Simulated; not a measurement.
# Ti10As4Fe2, r2SCAN: a self-consistent calculation at fixed positions

Program: an electronic-structure code (development build), plane waves with its own PAW datasets. The cell is a known structure type with other elements put in, at an estimated volume. It was generated, and needn't be a real material.

## Input

Lengths are in Å, energies in eV and positions fractional. Keys for the starting density, mixing and convergence are left out.

```yaml
crystal:
  lattice:
    - [0.0, 0.0, 5.023005]
    - [5.030762, -5.030762, 2.511503]
    - [5.030762, 5.030762, -2.511503]
  atoms:
    - { symbol: Ti, position: [0.75, 0.5, 0.5] }
    - { symbol: Ti, position: [0.25, 0.5, 0.5] }
    - { symbol: As, position: [0.6608, 0.5, 0.8216] }
    - { symbol: As, position: [0.1608, 0.1784, 0.5] }
    - { symbol: As, position: [0.3392, 0.5, 0.1784] }
    - { symbol: As, position: [0.8392, 0.8216, 0.5] }
    - { symbol: Ti, position: [0.2204, 0.8541, 0.2949] }
    - { symbol: Ti, position: [0.0745, 0.7051, 0.8541] }
    - { symbol: Ti, position: [0.7796, 0.1459, 0.7051] }
    - { symbol: Ti, position: [0.9255, 0.2949, 0.1459] }
    - { symbol: Ti, position: [0.2796, 0.2949, 0.8541] }
    - { symbol: Ti, position: [0.4255, 0.8541, 0.7051] }
    - { symbol: Ti, position: [0.7204, 0.7051, 0.1459] }
    - { symbol: Ti, position: [0.5745, 0.1459, 0.2949] }
    - { symbol: Fe, position: [0.25, 0.0, 0.0] }
    - { symbol: Fe, position: [0.75, 0.0, 0.0] }
kpoints:
  mp_grid: { grid: [4, 3, 3], shift: [0.5, 0.5, 0.5] }
magnetization:
  spin_polarized: false
scf:
  occupations: { method: fermi_dirac }
  lower_state_search: "off"
hamiltonian:
  pseudopotentials: { kind: paw }
  xc: r2scan
basis:
  ecutwfc: 500
```

## Result

- Free energy: -53483.8920 eV per cell, -3342.7432 eV per atom (its zero depends on the PAW datasets)
- Energy extrapolated to zero smearing: -53483.5669 eV per cell
- Valence electrons: 212
- k-points at the start of the run: 12
- Spin: not polarised

Electrons near each atom are the smooth valence density's integral over a sphere (radii in Å: Ti 1.40, As 1.40, Fe 1.40). The spheres may overlap, only waves up to 11 Å⁻¹ are summed, and the values aren't ionic charges.

| Atom | Electrons |
|---|---|
| Ti 1 | 11.21 |
| Ti 2 | 11.21 |
| As 3 | 14.41 |
| As 4 | 14.41 |
| As 5 | 14.41 |
| As 6 | 14.41 |
| Ti 7 | 10.87 |
| Ti 8 | 10.87 |
| Ti 9 | 10.87 |
| Ti 10 | 10.87 |
| Ti 11 | 10.87 |
| Ti 12 | 10.87 |
| Ti 13 | 10.87 |
| Ti 14 | 10.87 |
| Fe 15 | 15.92 |
| Fe 16 | 15.92 |

Long-wave Fourier components of the smooth valence density, as its integral over the cell times exp(-iG·r), in electrons:

| h k l | d, Å | Re | Im |
|---|---|---|---|
| 0 0 1 | 7.115 | 7.05 | 0.00 |
| 0 1 0 | 7.115 | 7.05 | 0.00 |
| 0 1 -1 | 5.031 | 12.6 | 0.00 |
| 0 1 1 | 5.031 | 12.6 | 0.00 |
| 0 0 2 | 3.557 | 13.6 | 0.00 |
| 0 2 0 | 3.557 | 13.6 | 0.00 |
| 1 0 -2 | 3.352 | 13.1 | 0.00 |
| 1 1 -2 | 3.352 | -13.1 | 0.00 |
| 1 0 1 | 3.352 | -13.1 | 0.00 |
| 1 1 1 | 3.352 | 13.1 | 0.00 |
| 1 2 0 | 3.352 | -13.1 | 0.00 |
| 1 2 -1 | 3.352 | 13.1 | 0.00 |
| 1 -1 0 | 3.352 | 13.1 | 0.00 |
| 1 -1 -1 | 3.352 | -13.1 | 0.00 |

This state isn't known to be the ground state.
